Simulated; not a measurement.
# BeK4P2, PBE: a self-consistent calculation at fixed positions

Program: an electronic-structure code (development build), plane waves with its own PAW datasets. The cell is a known structure type with other elements put in, at an estimated volume. It was generated, and needn't be a real material.

## Input

Lengths are in Å, energies in eV and positions fractional. Keys for the starting density, mixing and convergence are left out.

```yaml
crystal:
  lattice:
    - [2.841449, 4.921534, 0.0]
    - [-2.841449, 4.921534, 0.0]
    - [0.0, -3.281019, 8.603328]
  atoms:
    - { symbol: Be, position: [0.0, 0.0, 0.0] }
    - { symbol: K, position: [0.37615, 0.37615, 0.12845] }
    - { symbol: K, position: [0.62385, 0.62385, 0.87155] }
    - { symbol: P, position: [0.07985, 0.07985, 0.23955] }
    - { symbol: P, position: [0.92015, 0.92015, 0.76045] }
    - { symbol: K, position: [0.20833, 0.20833, 0.62499] }
    - { symbol: K, position: [0.79167, 0.79167, 0.37501] }
kpoints:
  mp_grid: { grid: [4, 4, 2], shift: [0.5, 0.5, 0.5] }
magnetization:
  spin_polarized: false
scf:
  occupations: { method: fermi_dirac }
  lower_state_search: "off"
hamiltonian:
  pseudopotentials: { kind: paw }
  xc: pbe
basis:
  ecutwfc: 420
```

## Result

- Free energy: -7757.9630 eV per cell, -1108.2804 eV per atom (its zero depends on the PAW datasets)
- Energy extrapolated to zero smearing: -7757.9628 eV per cell
- Valence electrons: 48
- k-points at the start of the run: 10
- Spin: not polarised

Electrons near each atom are the smooth valence density's integral over a sphere (radii in Å: Be 1.31, K 1.40, P 1.39). The spheres may overlap, only waves up to 11 Å⁻¹ are summed, and the values aren't ionic charges.

| Atom | Electrons |
|---|---|
| Be 1 | 1.98 |
| K 2 | 7.83 |
| K 3 | 7.83 |
| P 4 | 4.39 |
| P 5 | 4.39 |
| K 6 | 7.83 |
| K 7 | 7.83 |

Long-wave Fourier components of the smooth valence density, as its integral over the cell times exp(-iG·r), in electrons:

| h k l | d, Å | Re | Im |
|---|---|---|---|
| 0 0 1 | 8.603 | 2.11 | 0.00 |
| 0 1 0 | 4.834 | 1.53 | 0.00 |
| 1 0 0 | 4.834 | 1.53 | 0.00 |
| 1 1 -1 | 4.834 | 1.53 | 0.00 |
| 0 1 -1 | 4.598 | -6.47 | 0.00 |
| 1 0 -1 | 4.598 | -6.47 | 0.00 |
| 1 1 0 | 4.598 | -6.47 | 0.00 |
| 0 0 2 | 4.302 | -6.27 | 0.00 |
| 0 1 1 | 3.913 | -7.73 | 0.00 |
| 1 0 1 | 3.913 | -7.73 | 0.00 |
| 1 1 -2 | 3.913 | -7.73 | 0.00 |
| 0 1 -2 | 3.562 | 16.4 | 0.00 |
| 1 0 -2 | 3.562 | 16.4 | 0.00 |
| 1 1 1 | 3.562 | 16.4 | 0.00 |

This state isn't known to be the ground state.
